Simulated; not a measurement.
# TlTb, PBE: a self-consistent calculation at fixed positions

Program: an electronic-structure code (development build), plane waves with its own PAW datasets. The cell is a known structure type with other elements put in, then strained and with its atoms displaced. It was generated, and needn't be a real material.

## Input

Lengths are in Å, energies in eV and positions fractional. Keys for the starting density, mixing and convergence are left out.

```yaml
crystal:
  lattice:
    - [3.749531, 0.071173, -0.006762]
    - [0.071173, 3.817044, 0.046489]
    - [-0.006762, 0.046489, 3.767586]
  atoms:
    - { symbol: Tl, position: [0.513696, 0.482292, 0.509951] }
    - { symbol: Tb, position: [0.994353, 0.012817, 0.980769] }
kpoints:
  mp_grid: { grid: [5, 5, 5], shift: [0.0, 0.0, 0.0] }
magnetization:
  spin_polarized: false
scf:
  occupations: { method: fermi_dirac }
  lower_state_search: "off"
hamiltonian:
  pseudopotentials: { kind: paw }
  xc: pbe
basis:
  ecutwfc: 420
```

## Result

- Free energy: -21383.6620 eV per cell, -10691.8310 eV per atom (its zero depends on the PAW datasets)
- Energy extrapolated to zero smearing: -21383.2548 eV per cell
- Valence electrons: 32
- k-points at the start of the run: 63
- Spin: not polarised

Electrons near each atom are the smooth valence density's integral over a sphere (radii in Å: Tl 1.40, Tb 1.40). The spheres may overlap, only waves up to 11 Å⁻¹ are summed, and the values aren't ionic charges.

| Atom | Electrons |
|---|---|
| Tl 1 | 11.43 |
| Tb 2 | 16.89 |

Long-wave Fourier components of the smooth valence density, as its integral over the cell times exp(-iG·r), in electrons:

| h k l | d, Å | Re | Im |
|---|---|---|---|
| 0 1 0 | 3.814 | 4.99 | -2.07 |
| 0 0 1 | 3.767 | 4.88 | 2.18 |
| 1 0 0 | 3.748 | 4.97 | 1.22 |
| 1 1 0 | 2.725 | 16.9 | -0.33 |
| 0 1 1 | 2.714 | 16.8 | 0.73 |
| 1 0 -1 | 2.662 | 16.5 | -1.04 |
| 1 0 1 | 2.651 | 16.3 | 0.76 |
| 0 1 -1 | 2.648 | 16.1 | -1.08 |
| 1 -1 0 | 2.624 | 16.1 | 0.06 |
| 1 1 1 | 2.223 | 4.39 | 0.85 |
| 1 1 -1 | 2.193 | 4.28 | -1.84 |
| 1 -1 -1 | 2.174 | 4.40 | 0.55 |
| 1 -1 1 | 2.133 | 4.22 | 3.08 |
| 0 2 0 | 1.907 | 10.5 | -0.41 |

This state isn't known to be the ground state.
